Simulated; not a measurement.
# Li4Ir4B4, r2SCAN: a self-consistent calculation at fixed positions

Program: an electronic-structure code (development build), plane waves with its own PAW datasets. The cell is strained, with displaced atoms. It was generated, and needn't be a real material.

## Input

Lengths are in Å, energies in eV and positions fractional. Keys for the starting density, mixing and convergence are left out.

```yaml
crystal:
  lattice:
    - [-0.176512, 4.627786, 3.126876]
    - [0.001847, -4.574545, 3.047189]
    - [5.318095, -0.128581, -3.23648]
  atoms:
    - { symbol: Li, position: [0.545263, 0.559512, 0.004337] }
    - { symbol: Li, position: [0.015858, 0.479066, 0.509728] }
    - { symbol: Li, position: [0.000935, 0.516353, 0.999873] }
    - { symbol: Li, position: [0.998231, 0.990973, 0.492113] }
    - { symbol: Ir, position: [0.549422, 0.275481, 0.518649] }
    - { symbol: Ir, position: [0.267195, 0.005475, 0.952013] }
    - { symbol: Ir, position: [0.503377, 0.731973, 0.493968] }
    - { symbol: Ir, position: [0.746546, 0.001058, 0.971822] }
    - { symbol: B, position: [0.199107, 0.312133, 0.246635] }
    - { symbol: B, position: [0.581887, 0.947635, 0.273597] }
    - { symbol: B, position: [0.81504, 0.68873, 0.760277] }
    - { symbol: B, position: [0.460439, 0.061955, 0.758461] }
kpoints:
  mp_grid: { grid: [4, 4, 4], shift: [0.5, 0.5, 0.5] }
magnetization:
  spin_polarized: false
scf:
  occupations: { method: fermi_dirac }
  lower_state_search: "off"
hamiltonian:
  pseudopotentials: { kind: paw }
  xc: r2scan
basis:
  ecutwfc: 500
```

## Result

- Free energy: -49245.8746 eV per cell, -4103.8229 eV per atom (its zero depends on the PAW datasets)
- Energy extrapolated to zero smearing: -49245.8425 eV per cell
- Valence electrons: 92
- k-points at the start of the run: 32
- Spin: not polarised

Electrons near each atom are the smooth valence density's integral over a sphere (radii in Å: Li 1.40, Ir 1.40, B 1.15). The spheres may overlap, only waves up to 11 Å⁻¹ are summed, and the values aren't ionic charges.

| Atom | Electrons |
|---|---|
| Li 1 | 3.09 |
| Li 2 | 3.02 |
| Li 3 | 3.05 |
| Li 4 | 2.99 |
| Ir 5 | 16.44 |
| Ir 6 | 16.40 |
| Ir 7 | 16.58 |
| Ir 8 | 16.59 |
| B 9 | 3.10 |
| B 10 | 2.93 |
| B 11 | 3.53 |
| B 12 | 3.67 |

Long-wave Fourier components of the smooth valence density, as its integral over the cell times exp(-iG·r), in electrons:

| h k l | d, Å | Re | Im |
|---|---|---|---|
| 0 0 1 | 5.222 | -0.75 | 7.83 |
| 1 0 -1 | 4.756 | 21.7 | -1.79 |
| 0 1 -1 | 4.618 | 25.2 | -5.47 |
| 1 -1 0 | 4.598 | -1.58 | 0.64 |
| 0 1 0 | 4.527 | 20.9 | 0.36 |
| 1 0 0 | 4.504 | -25.3 | 5.29 |
| 1 -1 -1 | 3.518 | -8.83 | 0.85 |
| 1 -1 1 | 3.387 | 6.97 | -1.53 |
| 1 1 -1 | 3.083 | -7.42 | 0.79 |
| 1 0 -2 | 2.982 | -17.3 | 4.13 |
| 0 1 -2 | 2.907 | 12.4 | -9.28 |
| 0 1 1 | 2.839 | 17.3 | 4.66 |
| 1 0 1 | 2.798 | 12.8 | -3.03 |
| 1 1 -2 | 2.723 | 3.29 | 0.66 |

This state isn't known to be the ground state.
